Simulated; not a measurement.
# Au3In3Nd2, PBE: a self-consistent calculation at fixed positions

Program: an electronic-structure code (development build), plane waves with its own PAW datasets. The cell is a crystal's, with a point defect. It was generated, and needn't be a real material.

## Input

Lengths are in Å, energies in eV and positions fractional. Keys for the starting density, mixing and convergence are left out.

```yaml
crystal:
  lattice:
    - [3.809402, 6.651313, 0.040148]
    - [-3.855758, 6.678077, 0.030197]
    - [0.005317, 0.021699, 4.126285]
  atoms:
    - { symbol: Au, position: [0.00809, 0.040395, 0.462342] }
    - { symbol: Au, position: [0.370925, 0.300419, 0.984326] }
    - { symbol: Au, position: [0.673503, 0.675294, 0.054278] }
    - { symbol: In, position: [0.232843, 0.76219, 0.04576] }
    - { symbol: In, position: [0.698017, 0.035712, 0.086085] }
    - { symbol: In, position: [0.072111, 0.223289, 0.998487] }
    - { symbol: Nd, position: [0.62358, 0.384668, 0.538471] }
    - { symbol: Nd, position: [0.015732, 0.586098, 0.538862] }
kpoints:
  mp_grid: { grid: [3, 3, 4], shift: [0.0, 0.0, 0.0] }
magnetization:
  spin_polarized: false
scf:
  occupations: { method: fermi_dirac }
  lower_state_search: "off"
hamiltonian:
  pseudopotentials: { kind: paw }
  xc: pbe
basis:
  ecutwfc: 420
```

## Result

- Free energy: -70902.4783 eV per cell, -8862.8098 eV per atom (its zero depends on the PAW datasets)
- Energy extrapolated to zero smearing: -70901.8072 eV per cell
- Valence electrons: 124
- k-points at the start of the run: 19
- Spin: not polarised

Electrons near each atom are the smooth valence density's integral over a sphere (radii in Å: Au 1.40, In 1.40, Nd 1.40). The spheres may overlap, only waves up to 11 Å⁻¹ are summed, and the values aren't ionic charges.

| Atom | Electrons |
|---|---|
| Au 1 | 18.02 |
| Au 2 | 18.07 |
| Au 3 | 17.80 |
| In 4 | 11.49 |
| In 5 | 11.69 |
| In 6 | 11.61 |
| Nd 7 | 11.56 |
| Nd 8 | 11.50 |

Long-wave Fourier components of the smooth valence density, as its integral over the cell times exp(-iG·r), in electrons:

| h k l | d, Å | Re | Im |
|---|---|---|---|
| 0 1 0 | 6.665 | -1.27 | -9.43 |
| 1 1 0 | 6.664 | 7.53 | 3.10 |
| 1 0 0 | 6.625 | 8.44 | 3.37 |
| 0 0 1 | 4.126 | 23.4 | -10.0 |
| 1 2 0 | 3.856 | 28.6 | -1.07 |
| 1 -1 0 | 3.833 | 24.8 | -1.65 |
| 2 1 0 | 3.832 | 15.4 | -18.0 |
| 1 1 1 | 3.525 | -24.5 | -2.11 |
| 1 0 1 | 3.514 | -18.1 | -7.50 |
| 0 1 1 | 3.513 | 5.16 | -7.76 |
| 0 1 -1 | 3.503 | -7.28 | 9.98 |
| 1 1 -1 | 3.492 | -20.0 | 3.27 |
| 1 0 -1 | 3.490 | -28.9 | -7.03 |
| 0 2 0 | 3.332 | -10.9 | -13.2 |

This state isn't known to be the ground state.
